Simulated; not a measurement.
# Br2O2Sc2Ga2Hf2, r2SCAN: a self-consistent calculation at fixed positions

Program: an electronic-structure code (development build), plane waves with its own PAW datasets. The cell is a stack of two films. It was generated, and needn't be a real material.

## Input

Lengths are in Å, energies in eV and positions fractional. Keys for the starting density, mixing and convergence are left out.

```yaml
crystal:
  lattice:
    - [3.618993, -0.00863, -0.001591]
    - [0.008154, -3.428977, -0.005682]
    - [-0.007241, 0.027368, 16.612109]
  atoms:
    - { symbol: Br, position: [0.110165, 0.409204, 0.259392] }
    - { symbol: Br, position: [0.643638, 0.924003, 0.066136] }
    - { symbol: O, position: [0.655488, 0.934267, 0.435715] }
    - { symbol: O, position: [0.121221, 0.391816, 0.46818] }
    - { symbol: Sc, position: [0.153835, 0.892175, 0.384232] }
    - { symbol: Sc, position: [0.644025, 0.431341, 0.516457] }
    - { symbol: Ga, position: [0.00838, 0.354312, 0.738886] }
    - { symbol: Ga, position: [0.024407, 0.353835, 0.922683] }
    - { symbol: Hf, position: [0.553696, 0.880853, 0.653527] }
    - { symbol: Hf, position: [0.541386, 0.874532, 0.83436] }
kpoints:
  mp_grid: { grid: [5, 5, 1], shift: [0.5, 0.5, 0.0] }
magnetization:
  spin_polarized: false
scf:
  occupations: { method: gaussian, width: 0.2009 }
  lower_state_search: "off"
hamiltonian:
  pseudopotentials: { kind: paw }
  xc: r2scan
basis:
  ecutwfc: 500
```

## Result

- Free energy: -50058.6982 eV per cell, -5005.8698 eV per atom (its zero depends on the PAW datasets)
- Energy extrapolated to zero smearing: -50058.6276 eV per cell
- Valence electrons: 126
- k-points at the start of the run: 13
- Spin: not polarised

Electrons near each atom are the smooth valence density's integral over a sphere (radii in Å: Br 1.40, O 0.95, Sc 1.40, Ga 1.40, Hf 1.40). The spheres may overlap, only waves up to 11 Å⁻¹ are summed, and the values aren't ionic charges.

| Atom | Electrons |
|---|---|
| Br 1 | 6.13 |
| Br 2 | 5.90 |
| O 3 | 5.82 |
| O 4 | 5.83 |
| Sc 5 | 9.89 |
| Sc 6 | 10.15 |
| Ga 7 | 12.21 |
| Ga 8 | 11.80 |
| Hf 9 | 24.02 |
| Hf 10 | 23.86 |

Long-wave Fourier components of the smooth valence density, as its integral over the cell times exp(-iG·r), in electrons:

| h k l | d, Å | Re | Im |
|---|---|---|---|
| 0 0 1 | 16.612 | -15.3 | 42.7 |
| 0 0 2 | 8.306 | -7.44 | 17.1 |
| 0 0 3 | 5.537 | -4.37 | -6.76 |
| 0 0 4 | 4.153 | -13.0 | 10.8 |
| 1 0 0 | 3.619 | -16.2 | 10.5 |
| 1 0 -1 | 3.537 | 20.0 | 19.8 |
| 1 0 1 | 3.535 | -6.08 | -22.5 |
| 0 1 0 | 3.429 | 15.0 | 10.6 |
| 0 1 -1 | 3.360 | 7.50 | -14.7 |
| 0 1 1 | 3.356 | -9.43 | 6.16 |
| 0 0 5 | 3.322 | -7.15 | -27.7 |
| 1 0 -2 | 3.319 | -5.73 | -9.84 |
| 1 0 2 | 3.317 | 14.4 | 16.7 |
| 0 1 -2 | 3.173 | -11.3 | -8.69 |

This state isn't known to be the ground state.
